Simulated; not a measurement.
# B4Ir6Er2, PBE: a self-consistent calculation at fixed positions

Program: an electronic-structure code (development build), plane waves with its own PAW datasets. The cell is disordered. It was generated, and needn't be a real material.

## Input

Lengths are in Å, energies in eV and positions fractional. Keys for the starting density, mixing and convergence are left out.

```yaml
crystal:
  lattice:
    - [5.821482, -0.191535, 1.127825]
    - [-0.332043, 4.774785, -0.145568]
    - [0.071423, -0.35371, 5.945955]
  atoms:
    - { symbol: B, position: [0.042843, 0.047513, 0.481355] }
    - { symbol: B, position: [0.083706, 0.602798, 0.957005] }
    - { symbol: B, position: [0.476041, 0.134575, 0.464287] }
    - { symbol: B, position: [0.021594, 0.272432, 0.099484] }
    - { symbol: Ir, position: [0.734547, 0.38039, 0.871311] }
    - { symbol: Ir, position: [0.3573, 0.253209, 0.17253] }
    - { symbol: Ir, position: [0.272389, 0.262035, 0.7869] }
    - { symbol: Ir, position: [0.463066, 0.78125, 0.218402] }
    - { symbol: Ir, position: [0.719407, 0.444544, 0.29209] }
    - { symbol: Ir, position: [0.918648, 0.939701, 0.86692] }
    - { symbol: Er, position: [0.497788, 0.788621, 0.748906] }
    - { symbol: Er, position: [0.081496, 0.557454, 0.514284] }
kpoints:
  mp_grid: { grid: [3, 4, 3], shift: [0.0, 0.0, 0.0] }
magnetization:
  spin_polarized: false
scf:
  occupations: { method: fermi_dirac }
  lower_state_search: "off"
hamiltonian:
  pseudopotentials: { kind: paw }
  xc: pbe
basis:
  ecutwfc: 420
```

## Result

- Free energy: -96402.1470 eV per cell, -8033.5123 eV per atom (its zero depends on the PAW datasets)
- Energy extrapolated to zero smearing: -96401.6102 eV per cell
- Valence electrons: 158
- k-points at the start of the run: 19
- Spin: not polarised

Electrons near each atom are the smooth valence density's integral over a sphere (radii in Å: B 1.15, Ir 1.40, Er 1.40). The spheres may overlap, only waves up to 11 Å⁻¹ are summed, and the values aren't ionic charges.

| Atom | Electrons |
|---|---|
| B 1 | 2.47 |
| B 2 | 3.00 |
| B 3 | 3.16 |
| B 4 | 3.34 |
| Ir 5 | 16.28 |
| Ir 6 | 16.66 |
| Ir 7 | 16.66 |
| Ir 8 | 16.33 |
| Ir 9 | 16.42 |
| Ir 10 | 16.44 |
| Er 11 | 20.42 |
| Er 12 | 20.58 |

Long-wave Fourier components of the smooth valence density, as its integral over the cell times exp(-iG·r), in electrons:

| h k l | d, Å | Re | Im |
|---|---|---|---|
| 0 0 1 | 5.818 | 9.20 | 13.7 |
| 1 0 0 | 5.785 | -14.8 | -5.46 |
| 0 1 0 | 4.750 | -19.8 | -1.58 |
| 1 0 1 | 4.574 | -11.4 | 21.2 |
| 1 -1 0 | 3.844 | -2.43 | 1.72 |
| 0 1 -1 | 3.814 | 22.7 | -23.9 |
| 1 0 -1 | 3.752 | -10.5 | -0.53 |
| 0 1 1 | 3.558 | 8.20 | -0.47 |
| 1 -1 1 | 3.525 | 7.07 | 3.24 |
| 1 1 0 | 3.519 | -12.8 | -13.2 |
| 1 1 1 | 3.104 | 7.52 | -8.78 |
| 1 -1 -1 | 2.962 | 34.4 | -9.23 |
| 1 1 -1 | 2.926 | 13.6 | -4.70 |
| 0 0 2 | 2.909 | -29.1 | 14.3 |

This state isn't known to be the ground state.
